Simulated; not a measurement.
# Ba3P3Na3, PBE: a self-consistent calculation at fixed positions

Program: an electronic-structure code (development build), plane waves with its own PAW datasets. The cell is strained, with displaced atoms. It was generated, and needn't be a real material.

## Input

Lengths are in Å, energies in eV and positions fractional. Keys for the starting density, mixing and convergence are left out.

```yaml
crystal:
  lattice:
    - [3.939118, 6.803052, 0.030476]
    - [-3.93167, 6.798752, 0.010736]
    - [0.011625, 0.014013, 4.616518]
  atoms:
    - { symbol: Ba, position: [0.586216, 0.434305, 0.450614] }
    - { symbol: Ba, position: [0.396304, 0.025595, 0.460685] }
    - { symbol: Ba, position: [0.997071, 0.605677, 0.537334] }
    - { symbol: P, position: [0.306667, 0.346765, 0.991236] }
    - { symbol: P, position: [0.658328, 0.659558, 0.995026] }
    - { symbol: Na, position: [0.229979, 0.801944, 0.943844] }
    - { symbol: Na, position: [0.777042, 0.974872, 0.98506] }
    - { symbol: Na, position: [0.014102, 0.211918, 0.033406] }
    - { symbol: P, position: [0.005419, 0.995333, 0.473486] }
kpoints:
  mp_grid: { grid: [3, 3, 4], shift: [0.0, 0.5, 0.5] }
magnetization:
  spin_polarized: false
scf:
  occupations: { method: fermi_dirac }
  lower_state_search: "off"
hamiltonian:
  pseudopotentials: { kind: paw }
  xc: pbe
basis:
  ecutwfc: 420
```

## Result

- Free energy: -24581.4764 eV per cell, -2731.2752 eV per atom (its zero depends on the PAW datasets)
- Energy extrapolated to zero smearing: -24581.4762 eV per cell
- Valence electrons: 72
- k-points at the start of the run: 18
- Spin: not polarised

Electrons near each atom are the smooth valence density's integral over a sphere (radii in Å: Ba 1.40, P 1.39, Na 1.40). The spheres may overlap, only waves up to 11 Å⁻¹ are summed, and the values aren't ionic charges.

| Atom | Electrons |
|---|---|
| Ba 1 | 7.40 |
| Ba 2 | 7.41 |
| Ba 3 | 7.42 |
| P 4 | 4.37 |
| P 5 | 4.40 |
| Na 6 | 8.39 |
| Na 7 | 8.32 |
| Na 8 | 8.39 |
| P 9 | 4.43 |

Long-wave Fourier components of the smooth valence density, as the integral over the cell of the density times exp(-iG·r), in electrons:

| h k l | d, Å | Re | Im |
|---|---|---|---|
| 1 0 0 | 6.816 | 6.00 | -1.95 |
| 0 1 0 | 6.809 | 6.64 | 1.76 |
| 1 1 0 | 6.801 | 4.08 | -1.95 |
| 0 0 1 | 4.616 | 8.47 | -0.43 |
| 1 -1 0 | 3.935 | 2.56 | 0.11 |
| 2 1 0 | 3.930 | -4.38 | -1.36 |
| 1 2 0 | 3.927 | -3.55 | 3.24 |
| 1 0 1 | 3.835 | 8.49 | 1.70 |
| 1 1 1 | 3.830 | 2.36 | -1.17 |
| 0 1 -1 | 3.823 | 13.7 | 0.57 |
| 0 1 1 | 3.819 | 2.96 | 0.14 |
| 1 0 -1 | 3.809 | 5.00 | -1.78 |
| 1 1 -1 | 3.809 | 8.71 | -1.73 |
| 2 0 0 | 3.408 | 0.53 | -0.96 |

This state isn't known to be the ground state.
